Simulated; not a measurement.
# Sr2B4Ir4, PBE: a self-consistent calculation at fixed positions

Program: an electronic-structure code (development build), plane waves with its own PAW datasets. The cell is strained, with displaced atoms. It was generated, and needn't be a real material.

## Input

Lengths are in Å, energies in eV and positions fractional. Keys for the starting density, mixing and convergence are left out.

```yaml
crystal:
  lattice:
    - [0.036116, 4.589782, 2.948733]
    - [-0.115666, -4.505565, 2.817328]
    - [5.302388, 0.044426, -2.953796]
  atoms:
    - { symbol: Sr, position: [0.041078, 0.036161, 0.024352] }
    - { symbol: Sr, position: [0.763861, 0.245329, 0.533842] }
    - { symbol: B, position: [0.339203, 0.676092, 0.024385] }
    - { symbol: B, position: [0.653376, 0.303789, 0.96835] }
    - { symbol: B, position: [0.444264, 0.610922, 0.501962] }
    - { symbol: B, position: [0.095864, 0.970867, 0.507049] }
    - { symbol: Ir, position: [0.380382, 0.424988, 0.738333] }
    - { symbol: Ir, position: [0.581686, 0.598895, 0.227027] }
    - { symbol: Ir, position: [0.373637, 0.863223, 0.747777] }
    - { symbol: Ir, position: [0.117313, 0.678534, 0.24156] }
kpoints:
  mp_grid: { grid: [4, 4, 4], shift: [0.0, 0.0, 0.0] }
magnetization:
  spin_polarized: false
scf:
  occupations: { method: fermi_dirac }
  lower_state_search: "off"
hamiltonian:
  pseudopotentials: { kind: paw }
  xc: pbe
basis:
  ecutwfc: 420
```

## Result

- Free energy: -55454.6269 eV per cell, -5545.4627 eV per atom (its zero depends on the PAW datasets)
- Energy extrapolated to zero smearing: -55454.5976 eV per cell
- Valence electrons: 100
- k-points at the start of the run: 36
- Spin: not polarised

Electrons near each atom are the smooth valence density's integral over a sphere (radii in Å: Sr 1.40, B 1.15, Ir 1.40). The spheres may overlap, only waves up to 11 Å⁻¹ are summed, and the values aren't ionic charges.

| Atom | Electrons |
|---|---|
| Sr 1 | 8.32 |
| Sr 2 | 8.28 |
| B 3 | 3.89 |
| B 4 | 3.32 |
| B 5 | 3.64 |
| B 6 | 3.33 |
| Ir 7 | 16.95 |
| Ir 8 | 16.78 |
| Ir 9 | 16.87 |
| Ir 10 | 16.61 |

Long-wave Fourier components of the smooth valence density, as its integral over the cell times exp(-iG·r), in electrons:

| h k l | d, Å | Re | Im |
|---|---|---|---|
| 0 0 1 | 5.259 | 1.57 | 0.77 |
| 1 -1 0 | 4.544 | 0.66 | 2.03 |
| 1 0 -1 | 4.476 | -10.1 | 13.0 |
| 1 0 0 | 4.457 | -16.1 | -17.8 |
| 0 1 -1 | 4.438 | -14.2 | -7.00 |
| 0 1 0 | 4.302 | -13.8 | 16.7 |
| 1 -1 1 | 3.497 | 0.57 | -4.46 |
| 1 -1 -1 | 3.382 | 13.4 | 1.79 |
| 0 1 -2 | 2.889 | 16.5 | -23.2 |
| 1 1 -1 | 2.881 | -0.67 | 0.44 |
| 1 0 -2 | 2.865 | 17.3 | 15.5 |
| 1 0 1 | 2.850 | 12.3 | -16.3 |
| 0 1 1 | 2.778 | 13.9 | 12.2 |
| 2 -1 0 | 2.640 | -8.92 | -2.57 |

This state isn't known to be the ground state.
